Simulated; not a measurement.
# PrSi2Au2, PBE: a self-consistent calculation at fixed positions

Program: an electronic-structure code (development build), plane waves with its own PAW datasets. The cell is disordered. It was generated, and needn't be a real material.

## Input

Lengths are in Å, energies in eV and positions fractional. Keys for the starting density, mixing and convergence are left out.

```yaml
crystal:
  lattice:
    - [4.681104, 1.31821, 0.777829]
    - [0.266937, 3.416044, -0.308649]
    - [-0.398965, 0.939358, 6.114558]
  atoms:
    - { symbol: Pr, position: [0.848818, 0.122927, 0.642329] }
    - { symbol: Si, position: [0.385173, 0.976899, 0.36365] }
    - { symbol: Si, position: [0.662641, 0.23513, 0.101106] }
    - { symbol: Au, position: [0.378107, 0.820497, 0.885973] }
    - { symbol: Au, position: [0.055609, 0.638146, 0.223437] }
kpoints:
  mp_grid: { grid: [4, 6, 3], shift: [0.0, 0.5, 0.5] }
magnetization:
  spin_polarized: false
scf:
  occupations: { method: fermi_dirac }
  lower_state_search: "off"
hamiltonian:
  pseudopotentials: { kind: paw }
  xc: pbe
basis:
  ecutwfc: 420
```

## Result

- Free energy: -34504.3700 eV per cell, -6900.8740 eV per atom (its zero depends on the PAW datasets)
- Energy extrapolated to zero smearing: -34504.1450 eV per cell
- Valence electrons: 59
- k-points at the start of the run: 36
- Spin: not polarised

Electrons near each atom are the smooth valence density's integral over a sphere (radii in Å: Pr 1.40, Si 1.40, Au 1.40). The spheres may overlap, only waves up to 11 Å⁻¹ are summed, and the values aren't ionic charges.

| Atom | Electrons |
|---|---|
| Pr 1 | 10.53 |
| Si 2 | 3.44 |
| Si 3 | 3.54 |
| Au 4 | 17.98 |
| Au 5 | 18.09 |

Long-wave Fourier components of the smooth valence density, as its integral over the cell times exp(-iG·r), in electrons:

| h k l | d, Å | Re | Im |
|---|---|---|---|
| 0 0 1 | 6.142 | 9.41 | -1.43 |
| 1 0 0 | 4.621 | 5.45 | -8.27 |
| 1 0 1 | 3.934 | -11.3 | -24.7 |
| 1 0 -1 | 3.491 | -4.77 | 4.80 |
| 0 1 0 | 3.253 | 3.25 | 15.3 |
| 1 1 0 | 3.184 | 5.80 | 0.77 |
| 0 0 2 | 3.071 | -10.7 | 2.48 |
| 1 1 1 | 2.949 | 16.7 | 4.59 |
| 0 1 1 | 2.891 | 3.71 | 23.1 |
| 0 1 -1 | 2.858 | -4.60 | -1.95 |
| 1 1 -1 | 2.720 | -15.9 | -15.3 |
| 1 0 2 | 2.717 | -0.06 | -11.8 |
| 1 0 -2 | 2.423 | -18.5 | 13.3 |
| 1 -1 0 | 2.331 | -17.1 | 2.00 |

This state isn't known to be the ground state.
